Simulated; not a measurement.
# O6Mo4Ni2, PBE: a self-consistent calculation at fixed positions

Program: an electronic-structure code (development build), plane waves with its own PAW datasets. The cell is a known structure type with other elements put in, at an estimated volume. It was generated, and needn't be a real material.

## Input

Lengths are in Å, energies in eV and positions fractional. Keys for the starting density, mixing and convergence are left out.

```yaml
crystal:
  lattice:
    - [0.0, 5.43542504, 0.0]
    - [4.71506775, -2.71771302, 0.0]
    - [0.0, 0.0, -4.71003069]
  atoms:
    - { symbol: O, position: [0.462, 0.282, 0.55] }
    - { symbol: O, position: [0.538, 0.718, 0.05] }
    - { symbol: O, position: [0.18, 0.718, 0.55] }
    - { symbol: O, position: [0.82, 0.282, 0.05] }
    - { symbol: O, position: [0.1, 0.0, 0.14] }
    - { symbol: O, position: [0.9, 0.0, 0.64] }
    - { symbol: Mo, position: [0.48, 0.32, 0.0] }
    - { symbol: Mo, position: [0.52, 0.68, 0.5] }
    - { symbol: Mo, position: [0.16, 0.68, 0.0] }
    - { symbol: Mo, position: [0.84, 0.32, 0.5] }
    - { symbol: Ni, position: [0.164, 0.0, 0.463] }
    - { symbol: Ni, position: [0.836, 0.0, 0.963] }
kpoints:
  mp_grid: { grid: [4, 4, 4], shift: [0.0, 0.0, 0.0] }
magnetization:
  spin_polarized: false
scf:
  occupations: { method: fermi_dirac, width: 0.1169 }
hamiltonian:
  pseudopotentials: { kind: paw }
  xc: pbe
total_charge: 1
basis:
  ecutwfc: 420
```

## Result

- Free energy: -34908.5046 eV per cell, -2909.0420 eV per atom (its zero depends on the PAW datasets)
- Energy extrapolated to zero smearing: -34908.2529 eV per cell
- Valence electrons: 127
- k-points at the start of the run: 21
- Spin: not polarised

Electrons near each atom are the smooth valence density's integral over a sphere (radii in Å: O 0.95, Mo 1.40, Ni 1.38). The spheres may overlap, only waves up to 11 Å⁻¹ are summed, and the values aren't ionic charges.

| Atom | Electrons |
|---|---|
| O 1 | 5.94 |
| O 2 | 5.94 |
| O 3 | 5.94 |
| O 4 | 5.94 |
| O 5 | 6.16 |
| O 6 | 6.16 |
| Mo 7 | 12.97 |
| Mo 8 | 12.97 |
| Mo 9 | 12.97 |
| Mo 10 | 12.97 |
| Ni 11 | 21.58 |
| Ni 12 | 21.58 |

Long-wave Fourier components of the smooth valence density, as its integral over the cell times exp(-iG·r), in electrons:

| h k l | d, Å | Re | Im |
|---|---|---|---|
| 0 1 0 | 4.715 | 19.7 | 0.00 |
| 1 0 0 | 4.709 | 9.25 | 0.00 |
| 1 -1 0 | 4.709 | 9.25 | 0.00 |
| 1 0 1 | 3.330 | -6.50 | 13.7 |
| 1 0 -1 | 3.330 | 6.50 | 13.7 |
| 1 -1 1 | 3.330 | -6.50 | 13.7 |
| 1 -1 -1 | 3.330 | 6.50 | 13.7 |
| 1 -2 0 | 2.721 | 37.8 | 0.00 |
| 1 1 0 | 2.721 | 37.8 | 0.00 |
| 2 -1 0 | 2.718 | -37.4 | 0.00 |
| 0 2 0 | 2.357 | 3.11 | 0.00 |
| 1 1 1 | 2.356 | -11.6 | 26.5 |
| 1 1 -1 | 2.356 | 11.6 | 26.5 |
| 1 -2 1 | 2.356 | -11.6 | 26.5 |

This state isn't known to be the ground state.
